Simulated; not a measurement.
# Pt4Sb8, a composed functional: a self-consistent calculation at fixed positions

Program: an electronic-structure code (development build), plane waves with its own PAW datasets. The cell is a known structure type with other elements put in, then strained and with its atoms displaced. It was generated, and needn't be a real material.

## Input

Lengths are in Å, energies in eV and positions fractional. Keys for the starting density, mixing and convergence are left out.

```yaml
crystal:
  lattice:
    - [6.853679, -0.022569, 0.18611]
    - [-0.022569, 6.653347, -0.001885]
    - [0.18611, -0.001885, 6.501502]
  atoms:
    - { symbol: Pt, position: [0.989344, 0.991403, 0.997922] }
    - { symbol: Pt, position: [0.490519, 0.989281, 0.508031] }
    - { symbol: Pt, position: [0.496677, 0.503709, 0.007175] }
    - { symbol: Pt, position: [0.98205, 0.490754, 0.495855] }
    - { symbol: Sb, position: [0.383598, 0.381184, 0.405279] }
    - { symbol: Sb, position: [0.116964, 0.612158, 0.876814] }
    - { symbol: Sb, position: [0.872107, 0.11933, 0.62012] }
    - { symbol: Sb, position: [0.614327, 0.868108, 0.123292] }
    - { symbol: Sb, position: [0.616325, 0.615614, 0.623308] }
    - { symbol: Sb, position: [0.877897, 0.371819, 0.114707] }
    - { symbol: Sb, position: [0.119065, 0.885063, 0.388086] }
    - { symbol: Sb, position: [0.380635, 0.11798, 0.886811] }
kpoints:
  mp_grid: { grid: [3, 3, 3], shift: [0.5, 0.0, 0.0] }
magnetization:
  spin_polarized: false
scf:
  occupations: { method: fermi_dirac }
  lower_state_search: "off"
hamiltonian:
  pseudopotentials: { kind: paw }
  xc: { exchange: rpw86, correlation: lda }
basis:
  ecutwfc: 420
```

## Result

- Free energy: -103517.8516 eV per cell, -8626.4876 eV per atom (its zero depends on the PAW datasets)
- Energy extrapolated to zero smearing: -103517.7935 eV per cell
- Valence electrons: 192
- k-points at the start of the run: 14
- Spin: not polarised

Electrons near each atom are the smooth valence density's integral over a sphere (radii in Å: Pt 1.40, Sb 1.40). The spheres may overlap, only waves up to 11 Å⁻¹ are summed, and the values aren't ionic charges.

| Atom | Electrons |
|---|---|
| Pt 1 | 16.99 |
| Pt 2 | 17.03 |
| Pt 3 | 17.01 |
| Pt 4 | 17.01 |
| Sb 5 | 13.18 |
| Sb 6 | 13.17 |
| Sb 7 | 13.20 |
| Sb 8 | 13.20 |
| Sb 9 | 13.24 |
| Sb 10 | 13.18 |
| Sb 11 | 13.16 |
| Sb 12 | 13.17 |

Long-wave Fourier components of the smooth valence density, as its integral over the cell times exp(-iG·r), in electrons:

| h k l | d, Å | Re | Im |
|---|---|---|---|
| 1 0 0 | 6.845 | -1.22 | 2.12 |
| 0 1 0 | 6.653 | -0.56 | 0.79 |
| 0 0 1 | 6.494 | -1.21 | 2.08 |
| 1 0 1 | 4.848 | 1.52 | 0.30 |
| 1 -1 0 | 4.787 | 0.18 | 0.81 |
| 1 1 0 | 4.755 | 1.18 | -3.74 |
| 0 1 -1 | 4.648 | -0.64 | 1.11 |
| 0 1 1 | 4.647 | 1.00 | 1.25 |
| 1 0 -1 | 4.585 | 0.03 | 1.04 |
| 1 -1 1 | 3.928 | 19.3 | 1.35 |
| 1 1 1 | 3.909 | 16.0 | 2.12 |
| 1 -1 -1 | 3.783 | 18.5 | 2.55 |
| 1 1 -1 | 3.768 | 20.2 | 3.22 |
| 2 0 0 | 3.423 | 54.1 | 6.44 |

This state isn't known to be the ground state.
